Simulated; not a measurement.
# Sr4Mg2Ga6, BLYP: a self-consistent calculation at fixed positions

Program: an electronic-structure code (development build), plane waves with its own PAW datasets. The cell is a known structure type with other elements put in, then strained and with its atoms displaced. It was generated, and needn't be a real material.

## Input

Lengths are in Å, energies in eV and positions fractional. Keys for the starting density, mixing and convergence are left out.

```yaml
crystal:
  lattice:
    - [6.693095, 0.071341, 0.11859]
    - [-3.284764, 5.688054, -0.160046]
    - [0.18878, -0.185191, 10.910513]
  atoms:
    - { symbol: Sr, position: [0.314313, 0.652701, 0.079932] }
    - { symbol: Sr, position: [0.681251, 0.33595, 0.541999] }
    - { symbol: Sr, position: [0.302489, 0.669719, 0.44088] }
    - { symbol: Sr, position: [0.680842, 0.329237, 0.948868] }
    - { symbol: Mg, position: [0.967916, 0.025153, 0.985886] }
    - { symbol: Mg, position: [0.973915, 0.968507, 0.496913] }
    - { symbol: Ga, position: [0.860174, 0.742944, 0.248272] }
    - { symbol: Ga, position: [0.191685, 0.841344, 0.744338] }
    - { symbol: Ga, position: [0.370908, 0.167959, 0.240402] }
    - { symbol: Ga, position: [0.12696, 0.328976, 0.760875] }
    - { symbol: Ga, position: [0.789335, 0.147441, 0.235926] }
    - { symbol: Ga, position: [0.671927, 0.849361, 0.743623] }
kpoints:
  mp_grid: { grid: [3, 3, 2], shift: [0.0, 0.0, 0.0] }
magnetization:
  spin_polarized: false
scf:
  occupations: { method: cold, width: 0.163 }
  lower_state_search: "off"
hamiltonian:
  pseudopotentials: { kind: paw }
  xc: blyp
basis:
  ecutwfc: 420
```

## Result

- Free energy: -40838.4670 eV per cell, -3403.2056 eV per atom (its zero depends on the PAW datasets)
- Energy extrapolated to zero smearing: -40838.4622 eV per cell
- Valence electrons: 138
- k-points at the start of the run: 10
- Spin: not polarised

Electrons near each atom are the smooth valence density's integral over a sphere (radii in Å: Sr 1.40, Mg 1.40, Ga 1.40). The spheres may overlap, only waves up to 11 Å⁻¹ are summed, and the values aren't ionic charges.

| Atom | Electrons |
|---|---|
| Sr 1 | 7.96 |
| Sr 2 | 7.95 |
| Sr 3 | 7.96 |
| Sr 4 | 7.96 |
| Mg 5 | 8.78 |
| Mg 6 | 8.76 |
| Ga 7 | 11.72 |
| Ga 8 | 11.67 |
| Ga 9 | 11.71 |
| Ga 10 | 11.70 |
| Ga 11 | 11.76 |
| Ga 12 | 11.70 |

Long-wave Fourier components of the smooth valence density, as its integral over the cell times exp(-iG·r), in electrons:

| h k l | d, Å | Re | Im |
|---|---|---|---|
| 0 0 1 | 10.900 | 1.22 | -1.80 |
| 1 0 0 | 5.831 | 14.6 | 5.73 |
| 0 1 0 | 5.720 | 21.6 | 1.19 |
| 1 -1 0 | 5.719 | 5.53 | 4.81 |
| 0 0 2 | 5.450 | -29.2 | -2.49 |
| 1 0 1 | 5.170 | 10.7 | 6.20 |
| 1 -1 1 | 5.167 | -13.1 | 3.49 |
| 0 1 -1 | 5.140 | 7.47 | -3.81 |
| 1 0 -1 | 5.114 | -10.5 | -4.72 |
| 0 1 1 | 4.993 | -7.42 | -9.15 |
| 1 -1 -1 | 4.967 | 13.8 | 5.87 |
| 1 -1 2 | 4.043 | -0.97 | 0.71 |
| 0 1 -2 | 4.017 | -12.6 | -2.35 |
| 1 0 2 | 4.008 | 1.02 | 5.81 |

This state isn't known to be the ground state.
